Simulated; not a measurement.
# K2CrF6, PBE: a self-consistent calculation at fixed positions

Program: an electronic-structure code (development build), plane waves with its own PAW datasets. The cell is a slab in vacuum. It was generated, and needn't be a real material.

## Input

Lengths are in Å, energies in eV and positions fractional. Keys for the starting density, mixing and convergence are left out.

```yaml
crystal:
  lattice:
    - [5.690431, 0.0, 0.0]
    - [0.016395, 4.633291, 0.0]
    - [0.0, 0.0, 20.24719105]
  atoms:
    - { symbol: K, position: [0.748681, 0.698361, 0.58018868] }
    - { symbol: K, position: [0.751308, 0.306239, 0.41981132] }
    - { symbol: Cr, position: [0.267389, 0.000523, 0.50056398] }
    - { symbol: F, position: [0.491199, 0.199216, 0.53331142] }
    - { symbol: F, position: [0.258506, 0.238413, 0.42230703] }
    - { symbol: F, position: [0.996889, 0.232438, 0.53180834] }
    - { symbol: F, position: [0.253777, 0.800654, 0.5755013] }
    - { symbol: F, position: [0.022847, 0.760144, 0.46488916] }
    - { symbol: F, position: [0.476718, 0.78013, 0.45914491] }
kpoints:
  mp_grid: { grid: [3, 4, 1], shift: [0.5, 0.0, 0.0] }
magnetization:
  spin_polarized: false
scf:
  occupations: { method: fermi_dirac }
  lower_state_search: "off"
hamiltonian:
  pseudopotentials: { kind: paw }
  xc: pbe
efield:
  axis: 3
  dipole_correction: true
  amplitude: -0.229
basis:
  ecutwfc: 420
```

## Result

- Free energy: -11309.5260 eV per cell, -1256.6140 eV per atom (its zero depends on the PAW datasets)
- Energy extrapolated to zero smearing: -11309.3393 eV per cell
- Valence electrons: 74
- k-points at the start of the run: 7
- Spin: not polarised

Electrons near each atom are the smooth valence density's integral over a sphere (radii in Å: K 1.40, Cr 1.40, F 0.96). The spheres may overlap, only waves up to 11 Å⁻¹ are summed, and the values aren't ionic charges.

| Atom | Electrons |
|---|---|
| K 1 | 7.80 |
| K 2 | 7.81 |
| Cr 3 | 15.27 |
| F 4 | 6.76 |
| F 5 | 6.66 |
| F 6 | 6.68 |
| F 7 | 6.72 |
| F 8 | 6.68 |
| F 9 | 6.72 |

Long-wave Fourier components of the smooth valence density, as its integral over the cell times exp(-iG·r), in electrons:

| h k l | d, Å | Re | Im |
|---|---|---|---|
| 0 0 1 | 20.247 | -68.9 | -0.51 |
| 0 0 2 | 10.124 | 55.2 | 0.87 |
| 0 0 3 | 6.749 | -36.5 | -0.98 |
| 1 0 0 | 5.690 | -1.67 | -13.0 |
| 1 0 1 | 5.478 | 1.07 | 13.3 |
| 1 0 -1 | 5.478 | 1.98 | 12.9 |
| 0 0 4 | 5.062 | 17.4 | 0.82 |
| 1 0 2 | 4.960 | -0.34 | -13.6 |
| 1 0 -2 | 4.960 | -1.95 | -12.9 |
| 0 1 0 | 4.633 | 13.6 | -0.08 |
| 0 1 1 | 4.516 | -19.9 | 1.10 |
| 0 1 -1 | 4.516 | -7.35 | -0.88 |
| 1 0 3 | 4.350 | -0.39 | 13.5 |
| 1 0 -3 | 4.350 | 1.59 | 12.6 |

This state isn't known to be the ground state.
